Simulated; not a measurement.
# CoFeCrIr, PBE: a self-consistent calculation at fixed positions

Program: an electronic-structure code (development build), plane waves with its own PAW datasets. The cell is a known structure type with other elements put in, at an estimated volume, with no exact symmetry. It was generated, and needn't be a real material.

## Input

Lengths are in Å, energies in eV and positions fractional. Keys for the starting density, mixing and convergence are left out.

```yaml
crystal:
  lattice:
    - [3.60880567, 0.13740866, 0.02437715]
    - [0.02645273, 3.60576848, -0.01449886]
    - [0.04434292, -0.00966131, 3.44265796]
  atoms:
    - { symbol: Co, position: [0.004610962, 0.974562596, 0.002520314], spin: 2.54, spin_axis: [0.0, 0.0, 1.0] }
    - { symbol: Fe, position: [0.992708343, 0.499863372, 0.511812021], spin: 3.39, spin_axis: [0.86603, 0.0, -0.5] }
    - { symbol: Cr, position: [0.501514992, 0.028463671, 0.524476277], spin: 2.54, spin_axis: [-0.86603, 0.0, -0.5] }
    - { symbol: Ir, position: [0.497126389, 0.487666485, 0.017406705] }
kpoints:
  mp_grid: { grid: [5, 5, 5], shift: [0.0, 0.0, 0.0] }
magnetization:
  noncollinear: true
  spin_orbit: false
scf:
  occupations: { method: fermi_dirac, width: 0.0752 }
hamiltonian:
  pseudopotentials: { kind: paw }
  xc: pbe
basis:
  ecutwfc: 420
```

## Result

The moments were held by a constraint that the input above leaves out: spin_locking {"lock_directions": true}.

- Free energy: -24919.5730 eV per cell, -6229.8932 eV per atom (its zero depends on the PAW datasets)
- Energy extrapolated to zero smearing: -24919.5308 eV per cell
- Valence electrons: 64
- k-points at the start of the run: 63
- Spin: spinor wavefunctions
- Total spin moment of the cell: about (0.3, 0.0, -0.9) μB

Electrons near each atom are the smooth valence density's integral over a sphere (radii in Å: Co 1.39, Fe 1.40, Cr 1.40, Ir 1.40). The spheres may overlap, only waves up to 11 Å⁻¹ are summed, and the values aren't ionic charges. The spin moments are the program's own, under a smooth weight round each atom that overlaps its neighbours', so an atom can show some of a neighbour's spin and they needn't add up to the total.

| Atom | Electrons | Spin moment (x, y, z), μB |
|---|---|---|
| Co 1 | 17.37 | 0.00, 0.00, 0.17 |
| Fe 2 | 16.46 | 1.05, 0.00, -0.61 |
| Cr 3 | 14.19 | -0.79, 0.00, -0.46 |
| Ir 4 | 16.56 | 0.06, 0.00, 0.01 |

Long-wave Fourier components of the smooth valence density, as its integral over the cell times exp(-iG·r), in electrons:

| h k l | d, Å | Re | Im |
|---|---|---|---|
| 1 0 0 | 3.607 | 4.20 | 0.07 |
| 0 1 0 | 3.602 | -0.28 | -0.61 |
| 0 0 1 | 3.442 | 2.19 | 1.05 |
| 1 1 0 | 2.609 | 1.24 | 3.47 |
| 1 0 1 | 2.515 | 1.18 | -0.82 |
| 0 1 -1 | 2.498 | 5.21 | 1.46 |
| 1 -1 0 | 2.493 | 0.97 | -4.47 |
| 0 1 1 | 2.479 | 5.59 | 3.81 |
| 1 0 -1 | 2.466 | 1.39 | -1.20 |
| 1 1 1 | 2.088 | 31.1 | -1.49 |
| 1 1 -1 | 2.070 | 30.9 | 3.46 |
| 1 -1 1 | 2.037 | 30.4 | -3.09 |
| 1 -1 -1 | 2.001 | 29.5 | 1.71 |
| 2 0 0 | 1.804 | 26.5 | 0.24 |
